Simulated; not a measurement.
# Sm2Tl2, PBE: a self-consistent calculation at fixed positions

Program: an electronic-structure code (development build), plane waves with its own PAW datasets. The cell matches entry 1539749 of the Crystallography Open Database, at 0.990 times its volume per atom.

## Input

Lengths are in Å, energies in eV and positions fractional. Keys for the starting density, mixing and convergence are left out.

```yaml
crystal:
  lattice:
    - [5.04010127, 0.0, 0.0]
    - [0.0, 5.04010127, 0.0]
    - [0.0, 0.0, 4.30755739]
  atoms:
    - { symbol: Sm, position: [0.5, 0.5, 0.0], spin: 5.0 }
    - { symbol: Tl, position: [0.0, 0.5, 0.5] }
    - { symbol: Tl, position: [0.5, 0.0, 0.5] }
    - { symbol: Sm, position: [0.0, 0.0, 0.0], spin: 5.0 }
kpoints:
  mp_grid: { grid: [4, 4, 4], shift: [0.0, 0.0, 0.0] }
magnetization:
  spin_polarized: true
scf:
  occupations: { method: fermi_dirac }
hamiltonian:
  pseudopotentials: { kind: paw }
  xc: pbe
basis:
  ecutwfc: 420
```

## Result

- Free energy: -39378.9302 eV per cell, -9844.7326 eV per atom (its zero depends on the PAW datasets)
- Energy extrapolated to zero smearing: -39378.6736 eV per cell
- Valence electrons: 58
- k-points at the start of the run: 18
- Spin: collinear
- Total spin moment of the cell: about 12.0 μB

Electrons near each atom are the smooth valence density's integral over a sphere (radii in Å: Sm 1.40, Tl 1.40). The spheres may overlap, only waves up to 11 Å⁻¹ are summed, and the values aren't ionic charges. The spin moments are the program's own, from other spheres that don't overlap.

| Atom | Electrons | Spin moment, μB |
|---|---|---|
| Sm 1 | 13.80 | 5.75 |
| Tl 2 | 11.42 | 0.03 |
| Tl 3 | 11.42 | 0.03 |
| Sm 4 | 13.80 | 5.75 |

Long-wave Fourier components of the smooth valence density, as its integral over the cell times exp(-iG·r), in electrons:

| h k l | d, Å | Re | Im |
|---|---|---|---|
| 0 0 1 | 4.308 | 4.24 | 0.00 |
| 1 1 0 | 3.564 | 3.79 | 0.00 |
| 1 -1 0 | 3.564 | 3.79 | 0.00 |
| 1 1 1 | 2.746 | 28.3 | 0.00 |
| 1 1 -1 | 2.746 | 28.3 | 0.00 |
| 1 -1 1 | 2.746 | 28.3 | 0.00 |
| 1 -1 -1 | 2.746 | 28.3 | 0.00 |
| 0 2 0 | 2.520 | 25.7 | 0.00 |
| 2 0 0 | 2.520 | 25.7 | 0.00 |
| 0 2 1 | 2.175 | 3.34 | 0.00 |
| 0 2 -1 | 2.175 | 3.34 | 0.00 |
| 2 0 1 | 2.175 | 3.34 | 0.00 |
| 2 0 -1 | 2.175 | 3.34 | 0.00 |
| 0 0 2 | 2.154 | 20.3 | 0.00 |

This state isn't known to be the ground state. An open f shell has many self-consistent states, and a run often ends in a higher one.
